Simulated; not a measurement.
# Rh6Sc2, r2SCAN +U: a self-consistent calculation at fixed positions

Program: an electronic-structure code (development build), plane waves with its own PAW datasets. The cell matches entry 1538063 of the Crystallography Open Database, at 1.040 times its volume per atom.

## Input

Lengths are in Å, energies in eV and positions fractional. Keys for the starting density, mixing and convergence are left out.

```yaml
crystal:
  lattice:
    - [3.94925636, 3.94925636, 0.0]
    - [0.0, 3.94925636, 3.94925636]
    - [3.94925636, 0.0, 3.94925636]
  atoms:
    - { symbol: Rh, position: [0.0, 0.5, 0.0] }
    - { symbol: Rh, position: [0.5, 0.0, 0.5] }
    - { symbol: Rh, position: [0.0, 0.0, 0.5] }
    - { symbol: Rh, position: [0.5, 0.5, 0.0] }
    - { symbol: Rh, position: [0.0, 0.5, 0.5] }
    - { symbol: Rh, position: [0.5, 0.0, 0.0] }
    - { symbol: Sc, position: [0.0, 0.0, 0.0] }
    - { symbol: Sc, position: [0.5, 0.5, 0.5] }
kpoints:
  mp_grid: { grid: [4, 4, 4], shift: [0.0, 0.0, 0.0] }
magnetization:
  spin_polarized: true
scf:
  occupations: { method: fermi_dirac, width: 0.0835 }
hamiltonian:
  pseudopotentials: { kind: paw }
  xc: r2scan
  hubbard: { projectors: atomic, sites: [{ species: Rh, l: d, u_eff: 3.45 }] }
basis:
  ecutwfc: 500
```

## Result

- Free energy: -42767.9254 eV per cell, -5345.9907 eV per atom (its zero depends on the PAW datasets)
- Energy extrapolated to zero smearing: -42767.8529 eV per cell
- Valence electrons: 124
- k-points at the start of the run: 8
- Spin: collinear, with every site's spin moment under 0.01 μB

Electrons near each atom are the smooth valence density's integral over a sphere (radii in Å: Rh 1.40, Sc 1.40). The spheres may overlap, only waves up to 11 Å⁻¹ are summed, and the values aren't ionic charges.

| Atom | Electrons |
|---|---|
| Rh 1 | 16.38 |
| Rh 2 | 16.38 |
| Rh 3 | 16.38 |
| Rh 4 | 16.38 |
| Rh 5 | 16.38 |
| Rh 6 | 16.38 |
| Sc 7 | 9.68 |
| Sc 8 | 9.68 |

Long-wave Fourier components of the smooth valence density, as its integral over the cell times exp(-iG·r), in electrons:

| h k l | d, Å | Re | Im |
|---|---|---|---|
| 1 0 1 | 3.949 | -10.6 | 0.00 |
| 1 1 0 | 3.949 | -10.6 | 0.00 |
| 0 1 1 | 3.949 | -10.6 | 0.00 |
| 1 2 1 | 2.792 | -8.46 | 0.00 |
| 0 1 -1 | 2.792 | -8.46 | 0.00 |
| 1 -1 0 | 2.792 | -8.46 | 0.00 |
| 2 1 1 | 2.792 | -8.46 | 0.00 |
| 1 0 -1 | 2.792 | -8.46 | 0.00 |
| 1 1 2 | 2.792 | -8.46 | 0.00 |
| 0 2 0 | 2.280 | 57.8 | 0.00 |
| 0 0 2 | 2.280 | 57.8 | 0.00 |
| 2 0 0 | 2.280 | 57.8 | 0.00 |
| 2 2 2 | 2.280 | 57.8 | 0.00 |
| 2 0 2 | 1.975 | 47.3 | 0.00 |

This state isn't known to be the ground state.
